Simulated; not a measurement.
# Mg15AlCa8, r2SCAN: a self-consistent calculation at fixed positions

Program: an electronic-structure code (development build), plane waves with its own PAW datasets. The cell is a crystal's, with a point defect. It was generated, and needn't be a real material.

## Input

Lengths are in Å, energies in eV and positions fractional. Keys for the starting density, mixing and convergence are left out.

```yaml
crystal:
  lattice:
    - [9.338884, 5.533643, -0.101809]
    - [-3.076745, 5.470914, -0.100893]
    - [-0.000743, -0.189422, 9.972264]
  atoms:
    - { symbol: Mg, position: [0.001675, 0.037621, 0.017136] }
    - { symbol: Mg, position: [0.50374, 0.539105, 0.019533] }
    - { symbol: Mg, position: [0.002024, 0.985664, 0.496041] }
    - { symbol: Mg, position: [0.517633, 0.51157, 0.503686] }
    - { symbol: Mg, position: [0.426413, 0.286688, 0.273862] }
    - { symbol: Mg, position: [0.904437, 0.749519, 0.25466] }
    - { symbol: Mg, position: [0.078181, 0.743246, 0.739339] }
    - { symbol: Mg, position: [0.574994, 0.248395, 0.756947] }
    - { symbol: Al, position: [0.183615, 0.020242, 0.243652] }
    - { symbol: Mg, position: [0.677054, 0.504942, 0.239968] }
    - { symbol: Mg, position: [0.08549, 0.26688, 0.754814] }
    - { symbol: Mg, position: [0.595936, 0.756833, 0.730622] }
    - { symbol: Mg, position: [0.424712, 0.756568, 0.25993] }
    - { symbol: Mg, position: [0.907579, 0.265048, 0.253465] }
    - { symbol: Mg, position: [0.332085, 0.495447, 0.767911] }
    - { symbol: Mg, position: [0.833313, 0.032472, 0.730642] }
    - { symbol: Ca, position: [0.157087, 0.488406, 0.047426] }
    - { symbol: Ca, position: [0.678873, 0.000854, 0.041375] }
    - { symbol: Ca, position: [0.321692, 0.973524, 0.557683] }
    - { symbol: Ca, position: [0.837724, 0.497972, 0.564726] }
    - { symbol: Ca, position: [0.162407, 0.461161, 0.436729] }
    - { symbol: Ca, position: [0.672569, 0.004569, 0.417201] }
    - { symbol: Ca, position: [0.350072, 0.989974, 0.91493] }
    - { symbol: Ca, position: [0.845246, 0.47386, 0.938823] }
kpoints:
  mp_grid: { grid: [2, 3, 2], shift: [0.0, 0.0, 0.0] }
magnetization:
  spin_polarized: false
scf:
  occupations: { method: methfessel_paxton, width: 0.2135 }
  lower_state_search: "off"
hamiltonian:
  pseudopotentials: { kind: paw }
  xc: r2scan
basis:
  ecutwfc: 500
```

## Result

- Free energy: -44011.7385 eV per cell, -1833.8224 eV per atom (its zero depends on the PAW datasets)
- Energy extrapolated to zero smearing: -44011.7474 eV per cell
- Valence electrons: 233
- k-points at the start of the run: 8
- Spin: not polarised

Electrons near each atom are the smooth valence density's integral over a sphere (radii in Å: Mg 1.40, Al 1.40, Ca 1.40). The spheres may overlap, only waves up to 11 Å⁻¹ are summed, and the values aren't ionic charges.

| Atom | Electrons |
|---|---|
| Mg 1 | 8.85 |
| Mg 2 | 8.87 |
| Mg 3 | 8.86 |
| Mg 4 | 8.88 |
| Mg 5 | 8.86 |
| Mg 6 | 8.86 |
| Mg 7 | 8.85 |
| Mg 8 | 8.86 |
| Al 9 | 1.77 |
| Mg 10 | 8.91 |
| Mg 11 | 8.89 |
| Mg 12 | 8.86 |
| Mg 13 | 8.87 |
| Mg 14 | 8.89 |
| Mg 15 | 8.86 |
| Mg 16 | 8.87 |
| Ca 17 | 8.34 |
| Ca 18 | 8.33 |
| Ca 19 | 8.33 |
| Ca 20 | 8.35 |
| Ca 21 | 8.33 |
| Ca 22 | 8.34 |
| Ca 23 | 8.33 |
| Ca 24 | 8.36 |

Long-wave Fourier components of the smooth valence density, as its integral over the cell times exp(-iG·r), in electrons:

| h k l | d, Å | Re | Im |
|---|---|---|---|
| 1 0 0 | 10.851 | -1.75 | 10.3 |
| 0 0 1 | 9.967 | -2.50 | 6.53 |
| 1 0 -1 | 7.409 | -9.41 | -3.71 |
| 1 0 1 | 7.274 | 9.54 | 3.76 |
| 0 1 0 | 6.273 | -10.3 | -2.75 |
| 1 1 0 | 5.484 | 14.8 | -1.41 |
| 2 0 0 | 5.426 | 23.5 | 5.16 |
| 0 1 -1 | 5.388 | -3.60 | -11.4 |
| 1 -1 0 | 5.379 | 14.3 | 13.2 |
| 0 1 1 | 5.234 | -1.11 | 4.69 |
| 0 0 2 | 4.984 | -18.2 | 2.68 |
| 1 1 -1 | 4.882 | 4.88 | -2.34 |
| 2 0 -1 | 4.803 | -15.1 | 3.93 |
| 1 -1 1 | 4.771 | -7.28 | 2.93 |

This state isn't known to be the ground state.
